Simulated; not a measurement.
# Re2Ga2Si, r2SCAN: a self-consistent calculation at fixed positions

Program: an electronic-structure code (development build), plane waves with its own PAW datasets. The cell is a crystal's, with a point defect. It was generated, and needn't be a real material.

## Input

Lengths are in Å, energies in eV and positions fractional. Keys for the starting density, mixing and convergence are left out.

```yaml
crystal:
  lattice:
    - [3.248744, 0.001066, 0.002229]
    - [0.001066, 3.251665, -0.00189]
    - [0.005621, -0.004767, 8.202701]
  atoms:
    - { symbol: Re, position: [0.704072, 0.813766, 0.691918] }
    - { symbol: Re, position: [0.30661, 0.211421, 0.310996] }
    - { symbol: Ga, position: [0.262333, 0.25484, 0.916212] }
    - { symbol: Ga, position: [0.864273, 0.767467, 0.087642] }
    - { symbol: Si, position: [0.277348, 0.17579, 0.587379] }
kpoints:
  mp_grid: { grid: [6, 6, 3], shift: [0.0, 0.0, 0.0] }
magnetization:
  spin_polarized: false
scf:
  occupations: { method: fermi_dirac, width: 0.0611 }
  lower_state_search: "off"
hamiltonian:
  pseudopotentials: { kind: paw }
  xc: r2scan
basis:
  ecutwfc: 500
```

## Result

- Free energy: -29975.6667 eV per cell, -5995.1333 eV per atom (its zero depends on the PAW datasets)
- Energy extrapolated to zero smearing: -29975.6328 eV per cell
- Valence electrons: 60
- k-points at the start of the run: 56
- Spin: not polarised

Electrons near each atom are the smooth valence density's integral over a sphere (radii in Å: Re 1.40, Ga 1.40, Si 1.40). The spheres may overlap, only waves up to 11 Å⁻¹ are summed, and the values aren't ionic charges.

| Atom | Electrons |
|---|---|
| Re 1 | 13.97 |
| Re 2 | 13.36 |
| Ga 3 | 12.11 |
| Ga 4 | 12.05 |
| Si 5 | 4.72 |

Long-wave Fourier components of the smooth valence density, as its integral over the cell times exp(-iG·r), in electrons:

| h k l | d, Å | Re | Im |
|---|---|---|---|
| 0 0 1 | 8.203 | 8.03 | 1.61 |
| 0 0 2 | 4.101 | -4.81 | -1.82 |
| 0 1 0 | 3.252 | 7.18 | -1.68 |
| 1 0 0 | 3.249 | -0.43 | -3.43 |
| 0 1 -1 | 3.024 | 2.96 | 0.09 |
| 1 0 1 | 3.022 | 0.72 | -4.23 |
| 0 1 1 | 3.022 | -6.54 | 1.88 |
| 1 0 -1 | 3.019 | 12.6 | 2.23 |
| 0 0 3 | 2.734 | 12.5 | 0.38 |
| 0 1 -2 | 2.550 | -25.4 | 1.41 |
| 1 0 2 | 2.548 | 26.0 | -7.48 |
| 0 1 2 | 2.547 | 19.8 | -2.67 |
| 1 0 -2 | 2.545 | -15.5 | 3.65 |
| 1 1 0 | 2.299 | -24.7 | 7.66 |

This state isn't known to be the ground state.
